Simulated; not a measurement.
# Hg2La, a composed functional: a self-consistent calculation at fixed positions

Program: an electronic-structure code (development build), plane waves with its own PAW datasets. The cell is a known structure type with other elements put in, at an estimated volume. It was generated, and needn't be a real material.

## Input

Lengths are in Å, energies in eV and positions fractional. Keys for the starting density, mixing and convergence are left out.

```yaml
crystal:
  lattice:
    - [4.972859, 0.0, 0.0]
    - [-2.486429, 4.306623, 0.0]
    - [0.0, 0.0, 3.569425]
  atoms:
    - { symbol: Hg, position: [0.3333, 0.6667, 0.46] }
    - { symbol: Hg, position: [0.6667, 0.3333, 0.54] }
    - { symbol: La, position: [0.0, 0.0, 0.0] }
kpoints:
  mp_grid: { grid: [3, 3, 3], shift: [0, 0, 0] }
magnetization:
  spin_polarized: false
scf:
  occupations: { method: fermi_dirac }
hamiltonian:
  pseudopotentials: { kind: paw }
  xc:
    exchange: pbe
    correlation: pbe
    exx: [{ coeff: 0.281, omega: 1.179 }, { coeff: 0.13 }]
basis:
  ecutwfc: 420
```

## Result

The hybrid ran on the mesh above. Its free energy and density were then corrected to a 4×4×5 mesh, by adding the change that a PBE run showed between the two meshes.

- Free energy: -33885.9524 eV per cell, -11295.3175 eV per atom (its zero depends on the PAW datasets)
- Valence electrons: 51
- k-points at the start of the run: 10
- Spin: not polarised

Electrons near each atom are the smooth valence density's integral over a sphere (radii in Å: Hg 1.40, La 1.40). The spheres may overlap, only waves up to 11 Å⁻¹ are summed, and the values aren't ionic charges.

| Atom | Electrons |
|---|---|
| Hg 1 | 18.70 |
| Hg 2 | 18.70 |
| La 3 | 8.17 |

Long-wave Fourier components of the smooth valence density, as its integral over the cell times exp(-iG·r), in electrons:

| h k l | d, Å | Re | Im |
|---|---|---|---|
| 0 1 0 | 4.307 | -9.33 | 0.00 |
| 1 0 0 | 4.307 | -9.33 | 0.00 |
| 1 -1 0 | 4.307 | -9.35 | 0.00 |
| 0 0 1 | 3.569 | -22.5 | 0.00 |
| 0 1 1 | 2.748 | 19.5 | 0.00 |
| 0 1 -1 | 2.748 | 9.48 | 0.00 |
| 1 0 1 | 2.748 | 9.48 | 0.00 |
| 1 0 -1 | 2.748 | 19.5 | 0.00 |
| 1 -1 1 | 2.748 | 19.5 | 0.00 |
| 1 -1 -1 | 2.748 | 9.49 | 0.00 |
| 1 1 0 | 2.486 | 23.4 | 0.00 |
| 1 -2 0 | 2.486 | 23.4 | 0.00 |
| 2 -1 0 | 2.486 | 23.4 | 0.00 |
| 0 2 0 | 2.153 | -6.76 | 0.00 |

This state isn't known to be the ground state.
